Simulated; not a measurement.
# P4Rh8, r2SCAN: a self-consistent calculation at fixed positions

Program: an electronic-structure code (development build), plane waves with its own PAW datasets. The cell is a known structure type with other elements put in, then strained and with its atoms displaced. It was generated, and needn't be a real material.

## Input

Lengths are in Å, energies in eV and positions fractional. Keys for the starting density, mixing and convergence are left out.

```yaml
crystal:
  lattice:
    - [6.933081, -0.072197, -0.001407]
    - [-0.06179, 5.85139, 0.023355]
    - [-0.000787, 0.015271, 3.823771]
  atoms:
    - { symbol: P, position: [0.109698, 0.241121, 0.209182] }
    - { symbol: P, position: [0.882602, 0.733448, 0.707862] }
    - { symbol: P, position: [0.592387, 0.251149, 0.732701] }
    - { symbol: P, position: [0.377785, 0.763636, 0.259574] }
    - { symbol: Rh, position: [0.066963, 0.854369, 0.262081] }
    - { symbol: Rh, position: [0.952236, 0.165518, 0.782503] }
    - { symbol: Rh, position: [0.572498, 0.636522, 0.749792] }
    - { symbol: Rh, position: [0.422799, 0.343629, 0.243469] }
    - { symbol: Rh, position: [0.836304, 0.49515, 0.224097] }
    - { symbol: Rh, position: [0.164543, 0.491158, 0.770779] }
    - { symbol: Rh, position: [0.339617, 0.024616, 0.770399] }
    - { symbol: Rh, position: [0.6588, 0.939472, 0.257998] }
kpoints:
  mp_grid: { grid: [3, 3, 5], shift: [0.5, 0.0, 0.0] }
magnetization:
  spin_polarized: false
scf:
  occupations: { method: fermi_dirac, width: 0.0884 }
  lower_state_search: "off"
hamiltonian:
  pseudopotentials: { kind: paw }
  xc: r2scan
basis:
  ecutwfc: 500
```

## Result

- Free energy: -54364.3860 eV per cell, -4530.3655 eV per atom (its zero depends on the PAW datasets)
- Energy extrapolated to zero smearing: -54364.2886 eV per cell
- Valence electrons: 156
- k-points at the start of the run: 23
- Spin: not polarised

Electrons near each atom are the smooth valence density's integral over a sphere (radii in Å: P 1.39, Rh 1.40). The spheres may overlap, only waves up to 11 Å⁻¹ are summed, and the values aren't ionic charges.

| Atom | Electrons |
|---|---|
| P 1 | 6.15 |
| P 2 | 5.47 |
| P 3 | 5.44 |
| P 4 | 5.46 |
| Rh 5 | 16.90 |
| Rh 6 | 16.96 |
| Rh 7 | 16.88 |
| Rh 8 | 16.87 |
| Rh 9 | 16.57 |
| Rh 10 | 16.65 |
| Rh 11 | 16.68 |
| Rh 12 | 16.53 |

Long-wave Fourier components of the smooth valence density, as the integral over the cell of the density times exp(-iG·r), in electrons:

| h k l | d, Å | Re | Im |
|---|---|---|---|
| 1 0 0 | 6.932 | 0.39 | -2.73 |
| 0 1 0 | 5.850 | -2.48 | -0.24 |
| 1 -1 0 | 4.518 | 9.05 | -0.45 |
| 1 1 0 | 4.425 | -7.99 | -5.59 |
| 0 0 1 | 3.824 | 6.38 | -0.28 |
| 2 0 0 | 3.466 | 12.3 | -1.64 |
| 1 0 -1 | 3.349 | -12.6 | -1.33 |
| 1 0 1 | 3.348 | 17.9 | -1.46 |
| 0 1 1 | 3.212 | 4.99 | -6.99 |
| 0 1 -1 | 3.189 | -8.83 | -2.28 |
| 2 -1 0 | 3.010 | -20.9 | 2.52 |
| 2 1 0 | 2.955 | 26.0 | -4.19 |
| 1 -1 -1 | 2.928 | 21.4 | 2.26 |
| 0 2 0 | 2.925 | 18.7 | 5.96 |

This state isn't known to be the ground state.
